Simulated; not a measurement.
# GeNbIr, PBE: a self-consistent calculation at fixed positions

Program: an electronic-structure code (development build), plane waves with its own PAW datasets. The cell is a known structure type with other elements put in, at an estimated volume. It was generated, and needn't be a real material.

## Input

Lengths are in Å, energies in eV and positions fractional. Keys for the starting density, mixing and convergence are left out.

```yaml
crystal:
  lattice:
    - [0.0, 2.93389303, 2.93389303]
    - [2.93389303, 0.0, 2.93389303]
    - [2.93389303, 2.93389303, 0.0]
  atoms:
    - { symbol: Ge, position: [0.25, 0.25, 0.25] }
    - { symbol: Nb, position: [0.0, 0.0, 0.0], spin: 1, spin_axis: [0.27206, -0.44579, -0.85279] }
    - { symbol: Ir, position: [0.5, 0.5, 0.5], spin: 1, spin_axis: [-0.57723, -0.37707, -0.72431] }
kpoints:
  mp_grid: { grid: [5, 5, 5], shift: [0.0, 0.0, 0.0] }
magnetization:
  noncollinear: true
  spin_orbit: false
scf:
  occupations: { method: methfessel_paxton, width: 0.012 }
hamiltonian:
  pseudopotentials: { kind: paw }
  xc: pbe
basis:
  ecutwfc: 420
```

## Result

- Free energy: -20782.3325 eV per cell, -6927.4442 eV per atom (its zero depends on the PAW datasets)
- Energy extrapolated to zero smearing: -20782.3324 eV per cell
- Valence electrons: 44
- k-points at the start of the run: 10
- Spin: spinor wavefunctions
- Total spin moment of the cell: about (0.0, 0.0, -0.1) μB

Electrons near each atom are the smooth valence density's integral over a sphere (radii in Å: Ge 1.40, Nb 1.40, Ir 1.40). The spheres may overlap, only waves up to 11 Å⁻¹ are summed, and the values aren't ionic charges. The spin moments are the program's own, under a smooth weight round each atom that overlaps its neighbours', so an atom can show some of a neighbour's spin and they needn't add up to the total.

| Atom | Electrons | Spin moment (x, y, z), μB |
|---|---|---|
| Ge 1 | 13.78 | 0.00, 0.00, -0.01 |
| Nb 2 | 11.53 | 0.01, -0.02, -0.04 |
| Ir 3 | 16.21 | 0.00, 0.00, 0.00 |

Long-wave Fourier components of the smooth valence density, as the integral over the cell of the density times exp(-iG·r), in electrons:

| h k l | d, Å | Re | Im |
|---|---|---|---|
| 0 0 1 | 3.388 | -3.46 | -10.3 |
| 0 1 0 | 3.388 | -3.46 | -10.3 |
| 1 0 0 | 3.388 | -3.46 | -10.3 |
| 1 1 1 | 3.388 | -3.46 | 10.3 |
| 0 1 1 | 2.934 | 6.72 | 0.00 |
| 1 0 1 | 2.934 | 6.72 | 0.00 |
| 1 1 0 | 2.934 | 6.72 | 0.00 |
| 0 1 -1 | 2.075 | 17.5 | 0.00 |
| 1 0 -1 | 2.075 | 17.5 | 0.00 |
| 1 1 2 | 2.075 | 17.5 | 0.00 |
| 1 2 1 | 2.075 | 17.5 | 0.00 |
| 1 -1 0 | 2.075 | 17.5 | 0.00 |
| 2 1 1 | 2.075 | 17.5 | 0.00 |
| 0 1 2 | 1.769 | -1.51 | 6.49 |

This state isn't known to be the ground state.
